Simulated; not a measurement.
# Lu2V2O8, PBEsol: a self-consistent calculation at fixed positions

Program: an electronic-structure code (development build), plane waves with its own PAW datasets. The cell is disordered. It was generated, and needn't be a real material.

## Input

Lengths are in Å, energies in eV and positions fractional. Keys for the starting density, mixing and convergence are left out.

```yaml
crystal:
  lattice:
    - [5.442593, -0.509644, -0.36961]
    - [-1.0422, 5.112515, 0.365255]
    - [-1.839986, 0.309869, 5.850793]
  atoms:
    - { symbol: Lu, position: [0.38772, 0.80402, 0.507889] }
    - { symbol: Lu, position: [0.85019, 0.312923, 0.431243] }
    - { symbol: V, position: [0.793157, 0.568552, 0.935557] }
    - { symbol: V, position: [0.017514, 0.13121, 0.949667] }
    - { symbol: O, position: [0.18446, 0.451158, 0.214265] }
    - { symbol: O, position: [0.71686, 0.725265, 0.25942] }
    - { symbol: O, position: [0.526161, 0.392271, 0.582086] }
    - { symbol: O, position: [0.476121, 0.20612, 0.044142] }
    - { symbol: O, position: [0.997604, 0.987815, 0.309605] }
    - { symbol: O, position: [0.292103, 0.264525, 0.726571] }
    - { symbol: O, position: [0.57582, 0.149008, 0.797222] }
    - { symbol: O, position: [0.605479, 0.941915, 0.039228] }
kpoints:
  mp_grid: { grid: [4, 4, 3], shift: [0.5, 0.0, 0.5] }
magnetization:
  spin_polarized: false
scf:
  occupations: { method: fermi_dirac }
  lower_state_search: "off"
hamiltonian:
  pseudopotentials: { kind: paw }
  xc: pbesol
basis:
  ecutwfc: 420
```

## Result

- Free energy: -39460.4641 eV per cell, -3288.3720 eV per atom (its zero depends on the PAW datasets)
- Energy extrapolated to zero smearing: -39460.2846 eV per cell
- Valence electrons: 124
- k-points at the start of the run: 24
- Spin: not polarised

Electrons near each atom are the smooth valence density's integral over a sphere (radii in Å: Lu 1.40, V 1.40, O 0.95). The spheres may overlap, only waves up to 11 Å⁻¹ are summed, and the values aren't ionic charges.

| Atom | Electrons |
|---|---|
| Lu 1 | 22.71 |
| Lu 2 | 22.87 |
| V 3 | 11.79 |
| V 4 | 11.90 |
| O 5 | 5.45 |
| O 6 | 5.46 |
| O 7 | 5.56 |
| O 8 | 5.49 |
| O 9 | 5.50 |
| O 10 | 5.52 |
| O 11 | 5.61 |
| O 12 | 5.49 |

Long-wave Fourier components of the smooth valence density, as its integral over the cell times exp(-iG·r), in electrons:

| h k l | d, Å | Re | Im |
|---|---|---|---|
| 0 0 1 | 5.697 | -15.4 | -5.72 |
| 0 1 0 | 4.985 | 0.60 | -15.2 |
| 1 0 0 | 4.935 | -4.43 | 13.4 |
| 1 0 -1 | 4.562 | 2.80 | 21.0 |
| 1 -1 0 | 4.051 | -17.0 | 8.84 |
| 1 -1 -1 | 3.998 | 19.9 | -17.5 |
| 0 1 1 | 3.902 | 10.8 | -4.32 |
| 0 1 -1 | 3.617 | 0.59 | -8.00 |
| 1 0 1 | 3.233 | 14.6 | -5.00 |
| 1 1 0 | 3.137 | 5.40 | -29.1 |
| 1 1 -1 | 2.962 | -20.9 | 24.6 |
| 1 0 -2 | 2.928 | 12.9 | -16.6 |
| 1 -1 1 | 2.875 | 37.7 | -7.90 |
| 0 0 2 | 2.848 | 30.2 | 16.3 |

This state isn't known to be the ground state.
